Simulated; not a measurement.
# NSnCa3, a composed functional: a self-consistent calculation at fixed positions

Program: an electronic-structure code (development build), plane waves with its own PAW datasets. The cell is a known structure type with other elements put in, then strained and with its atoms displaced. It was generated, and needn't be a real material.

## Input

Lengths are in Å, energies in eV and positions fractional. Keys for the starting density, mixing and convergence are left out.

```yaml
crystal:
  lattice:
    - [4.671287, 0.157795, -0.138837]
    - [0.157795, 4.891421, -0.13815]
    - [-0.138837, -0.13815, 4.847872]
  atoms:
    - { symbol: "N", position: [0.501554, 0.503479, 0.499896] }
    - { symbol: Sn, position: [0.988098, 0.993882, 0.013661] }
    - { symbol: Ca, position: [0.998987, 0.504017, 0.490915] }
    - { symbol: Ca, position: [0.500597, 0.009871, 0.487145] }
    - { symbol: Ca, position: [0.496151, 0.498543, 0.010693] }
kpoints:
  mp_grid: { grid: [2, 2, 2], shift: [0, 0, 0] }
magnetization:
  spin_polarized: false
scf:
  occupations: { method: fermi_dirac }
hamiltonian:
  pseudopotentials: { kind: paw }
  xc:
    exchange: hjs_pbesol
    correlation: pbesol
    exx: { coeff: 0.349, omega: 0.168 }
basis:
  ecutwfc: 420
```

## Result

The hybrid ran on the mesh above. Its free energy and density were then corrected to a 4×4×4 mesh, by adding the change that a PBEsol run showed between the two meshes.

- Free energy: -11781.3549 eV per cell, -2356.2710 eV per atom (its zero depends on the PAW datasets)
- Valence electrons: 49
- k-points at the start of the run: 8
- Spin: not polarised

Electrons near each atom are the smooth valence density's integral over a sphere (radii in Å: N 1.02, Sn 1.40, Ca 1.40). The spheres may overlap, only waves up to 11 Å⁻¹ are summed, and the values aren't ionic charges.

| Atom | Electrons |
|---|---|
| N 1 | 4.81 |
| Sn 2 | 12.33 |
| Ca 3 | 8.60 |
| Ca 4 | 8.53 |
| Ca 5 | 8.54 |

Long-wave Fourier components of the smooth valence density, as its integral over the cell times exp(-iG·r), in electrons:

| h k l | d, Å | Re | Im |
|---|---|---|---|
| 0 1 0 | 4.878 | -1.09 | 0.19 |
| 0 0 1 | 4.836 | -1.09 | -2.53 |
| 1 0 0 | 4.658 | -1.06 | 0.77 |
| 0 1 -1 | 3.531 | 7.10 | 0.95 |
| 1 1 0 | 3.481 | 6.98 | 1.65 |
| 1 0 -1 | 3.452 | 6.87 | 0.65 |
| 0 1 1 | 3.345 | 6.75 | -0.07 |
| 1 -1 0 | 3.267 | 6.62 | -0.08 |
| 1 0 1 | 3.266 | 6.60 | 0.20 |
| 1 1 -1 | 2.939 | 20.7 | 1.02 |
| 1 1 1 | 2.724 | 19.6 | 0.40 |
| 1 -1 -1 | 2.711 | 19.5 | 1.04 |
| 1 -1 1 | 2.703 | 19.4 | 0.48 |
| 0 2 0 | 2.439 | 23.2 | -0.33 |

This state isn't known to be the ground state.
